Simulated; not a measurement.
# Ga12La2, a composed functional: a self-consistent calculation at fixed positions

Program: an electronic-structure code (development build), plane waves with its own PAW datasets. The cell is a known structure type with other elements put in, at an estimated volume. It was generated, and needn't be a real material.

## Input

Lengths are in Å, energies in eV and positions fractional. Keys for the starting density, mixing and convergence are left out.

```yaml
crystal:
  lattice:
    - [6.105548, 0.0, 0.0]
    - [0.0, 6.105548, 0.0]
    - [0.0, 0.0, 7.74089]
  atoms:
    - { symbol: Ga, position: [0.0, 0.0, 0.161] }
    - { symbol: Ga, position: [0.0, 0.0, 0.839] }
    - { symbol: Ga, position: [0.5, 0.5, 0.839] }
    - { symbol: Ga, position: [0.5, 0.5, 0.161] }
    - { symbol: Ga, position: [0.297, 0.797, 0.355] }
    - { symbol: Ga, position: [0.203, 0.297, 0.355] }
    - { symbol: Ga, position: [0.703, 0.203, 0.355] }
    - { symbol: Ga, position: [0.797, 0.703, 0.355] }
    - { symbol: Ga, position: [0.297, 0.203, 0.645] }
    - { symbol: Ga, position: [0.203, 0.703, 0.645] }
    - { symbol: Ga, position: [0.703, 0.797, 0.645] }
    - { symbol: Ga, position: [0.797, 0.297, 0.645] }
    - { symbol: La, position: [0.0, 0.5, 0.0] }
    - { symbol: La, position: [0.5, 0.0, 0.0] }
kpoints:
  mp_grid: { grid: [3, 3, 3], shift: [0.5, 0.5, 0.0] }
magnetization:
  spin_polarized: false
scf:
  occupations: { method: fermi_dirac }
  lower_state_search: "off"
hamiltonian:
  pseudopotentials: { kind: paw }
  xc: { exchange: { rpbe: 0.77, slater: 0.23 }, correlation: vwn5 }
basis:
  ecutwfc: 420
```

## Result

- Free energy: -58100.5866 eV per cell, -4150.0419 eV per atom (its zero depends on the PAW datasets)
- Energy extrapolated to zero smearing: -58100.5191 eV per cell
- Valence electrons: 178
- k-points at the start of the run: 6
- Spin: not polarised

Electrons near each atom are the smooth valence density's integral over a sphere (radii in Å: Ga 1.40, La 1.40). The spheres may overlap, only waves up to 11 Å⁻¹ are summed, and the values aren't ionic charges.

| Atom | Electrons |
|---|---|
| Ga 1 | 12.26 |
| Ga 2 | 12.26 |
| Ga 3 | 12.26 |
| Ga 4 | 12.26 |
| Ga 5 | 12.09 |
| Ga 6 | 12.09 |
| Ga 7 | 12.09 |
| Ga 8 | 12.09 |
| Ga 9 | 12.09 |
| Ga 10 | 12.09 |
| Ga 11 | 12.09 |
| Ga 12 | 12.09 |
| La 13 | 8.27 |
| La 14 | 8.27 |

Long-wave Fourier components of the smooth valence density, as its integral over the cell times exp(-iG·r), in electrons:

| h k l | d, Å | Re | Im |
|---|---|---|---|
| 0 0 1 | 7.741 | -15.4 | 0.00 |
| 1 1 0 | 4.317 | 22.7 | 0.00 |
| 1 -1 0 | 4.317 | 22.7 | 0.00 |
| 0 0 2 | 3.870 | -27.0 | 0.00 |
| 1 1 1 | 3.771 | 14.8 | 0.00 |
| 1 1 -1 | 3.771 | 14.8 | 0.00 |
| 1 -1 1 | 3.771 | 14.8 | 0.00 |
| 1 -1 -1 | 3.771 | 14.8 | 0.00 |
| 0 2 0 | 3.053 | -16.1 | 0.00 |
| 2 0 0 | 3.053 | -16.1 | 0.00 |
| 1 1 2 | 2.882 | -21.4 | 0.00 |
| 1 1 -2 | 2.882 | -21.4 | 0.00 |
| 1 -1 2 | 2.882 | -21.4 | 0.00 |
| 1 -1 -2 | 2.882 | -21.4 | 0.00 |

This state isn't known to be the ground state.
